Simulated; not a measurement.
# Dy2Br6, PBE: a self-consistent calculation at fixed positions

Program: an electronic-structure code (development build), plane waves with its own PAW datasets. The cell is a known structure type with other elements put in, at an estimated volume. It was generated, and needn't be a real material.

## Input

Lengths are in Å, energies in eV and positions fractional. Keys for the starting density, mixing and convergence are left out.

```yaml
crystal:
  lattice:
    - [7.804722, 0.0, 0.0]
    - [-3.902361, 6.75909, 0.0]
    - [0.0, 0.0, 4.481898]
  atoms:
    - { symbol: Dy, position: [0.3333, 0.6667, 0.25] }
    - { symbol: Dy, position: [0.6666, 0.3333, 0.75] }
    - { symbol: Br, position: [0.375, 0.292, 0.25] }
    - { symbol: Br, position: [0.083, 0.375, 0.75] }
    - { symbol: Br, position: [0.708, 0.083, 0.25] }
    - { symbol: Br, position: [0.625, 0.708, 0.75] }
    - { symbol: Br, position: [0.917, 0.625, 0.25] }
    - { symbol: Br, position: [0.292, 0.917, 0.75] }
kpoints:
  mp_grid: { grid: [3, 3, 4], shift: [0.0, 0.0, 0.0] }
magnetization:
  spin_polarized: false
scf:
  occupations: { method: fermi_dirac }
  lower_state_search: "off"
hamiltonian:
  pseudopotentials: { kind: paw }
  xc: pbe
basis:
  ecutwfc: 420
```

## Result

- Free energy: -37915.6523 eV per cell, -4739.4565 eV per atom (its zero depends on the PAW datasets)
- Energy extrapolated to zero smearing: -37914.8101 eV per cell
- Valence electrons: 82
- k-points at the start of the run: 15
- Spin: not polarised

Electrons near each atom are the smooth valence density's integral over a sphere (radii in Å: Dy 1.40, Br 1.40). The spheres may overlap, only waves up to 11 Å⁻¹ are summed, and the values aren't ionic charges.

| Atom | Electrons |
|---|---|
| Dy 1 | 17.65 |
| Dy 2 | 17.65 |
| Br 3 | 6.06 |
| Br 4 | 6.06 |
| Br 5 | 6.06 |
| Br 6 | 6.06 |
| Br 7 | 6.06 |
| Br 8 | 6.06 |

Long-wave Fourier components of the smooth valence density, as the integral over the cell of the density times exp(-iG·r), in electrons:

| h k l | d, Å | Re | Im |
|---|---|---|---|
| 0 1 0 | 6.759 | -18.8 | 0.00 |
| 1 0 0 | 6.759 | -18.8 | -0.01 |
| 1 -1 0 | 6.759 | -18.8 | -0.01 |
| 1 1 0 | 3.902 | 19.3 | 0.01 |
| 1 -2 0 | 3.902 | 19.3 | 0.01 |
| 2 -1 0 | 3.902 | 19.3 | 0.02 |
| 0 1 1 | 3.735 | 18.8 | 0.00 |
| 0 1 -1 | 3.735 | -18.8 | 0.00 |
| 1 0 1 | 3.735 | -18.8 | -0.01 |
| 1 0 -1 | 3.735 | 18.8 | 0.01 |
| 1 -1 1 | 3.735 | 18.8 | 0.01 |
| 1 -1 -1 | 3.735 | -18.8 | -0.01 |
| 0 2 0 | 3.380 | -15.9 | 0.00 |
| 2 0 0 | 3.380 | -15.9 | -0.01 |

This state isn't known to be the ground state. Spin polarisation was switched off, and a magnetic state may lie much lower.
